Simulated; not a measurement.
# YTaBa2O6, a composed functional: a self-consistent calculation at fixed positions

Program: an electronic-structure code (development build), plane waves with its own PAW datasets. The cell is strained, with displaced atoms. It was generated, and needn't be a real material.

## Input

Lengths are in Å, energies in eV and positions fractional. Keys for the starting density, mixing and convergence are left out.

```yaml
crystal:
  lattice:
    - [0.011976, 4.055348, 4.156069]
    - [4.409266, 0.100688, 4.067358]
    - [4.63409, 4.191461, -0.124136]
  atoms:
    - { symbol: "Y", position: [0.97875, 0.024605, 0.993234] }
    - { symbol: Ta, position: [0.515661, 0.508182, 0.478914] }
    - { symbol: Ba, position: [0.23796, 0.264053, 0.229489] }
    - { symbol: Ba, position: [0.768067, 0.719267, 0.763261] }
    - { symbol: O, position: [0.754986, 0.263502, 0.289347] }
    - { symbol: O, position: [0.258535, 0.79551, 0.231871] }
    - { symbol: O, position: [0.210689, 0.747734, 0.758698] }
    - { symbol: O, position: [0.710484, 0.229381, 0.775305] }
    - { symbol: O, position: [0.293303, 0.198907, 0.765855] }
    - { symbol: O, position: [0.775993, 0.711716, 0.252239] }
kpoints:
  mp_grid: { grid: [2, 2, 2], shift: [0, 0, 0] }
magnetization:
  spin_polarized: false
scf:
  occupations: { method: fermi_dirac }
hamiltonian:
  pseudopotentials: { kind: paw }
  xc:
    exchange: pbe
    correlation: pbe
    exx: { coeff: 0.35, omega: 0.188 }
basis:
  ecutwfc: 420
```

## Result

The hybrid ran on the mesh above. Its free energy and density were then corrected to a 4×4×4 mesh, by adding the change that a PBE run showed between the two meshes.

- Free energy: -29115.2938 eV per cell, -2911.5294 eV per atom (its zero depends on the PAW datasets)
- Valence electrons: 80
- k-points at the start of the run: 8
- Spin: not polarised

Electrons near each atom are the smooth valence density's integral over a sphere (radii in Å: Y 1.40, Ta 1.40, Ba 1.40, O 0.95). The spheres may overlap, only waves up to 11 Å⁻¹ are summed, and the values aren't ionic charges.

| Atom | Electrons |
|---|---|
| Y 1 | 9.42 |
| Ta 2 | 11.34 |
| Ba 3 | 7.37 |
| Ba 4 | 7.35 |
| O 5 | 5.76 |
| O 6 | 5.76 |
| O 7 | 5.67 |
| O 8 | 5.82 |
| O 9 | 5.73 |
| O 10 | 5.81 |

Long-wave Fourier components of the smooth valence density, as the integral over the cell of the density times exp(-iG·r), in electrons:

| h k l | d, Å | Re | Im |
|---|---|---|---|
| 0 0 1 | 5.077 | 0.88 | -0.63 |
| 1 1 1 | 4.892 | -8.53 | 0.56 |
| 1 0 0 | 4.869 | -1.05 | 1.88 |
| 0 1 0 | 4.746 | -1.09 | -0.85 |
| 0 1 1 | 4.506 | 15.5 | 2.39 |
| 1 1 0 | 4.170 | 14.4 | -1.51 |
| 1 0 1 | 4.069 | 14.7 | -2.65 |
| 1 0 -1 | 3.138 | 9.86 | -1.16 |
| 1 1 2 | 3.106 | 10.6 | 3.50 |
| 1 2 1 | 2.989 | 9.20 | -2.72 |
| 1 -1 0 | 2.941 | 7.61 | -6.50 |
| 0 1 -1 | 2.922 | 9.31 | -3.42 |
| 2 1 1 | 2.902 | 8.53 | 1.65 |
| 0 1 2 | 2.756 | 1.77 | -2.35 |

This state isn't known to be the ground state.
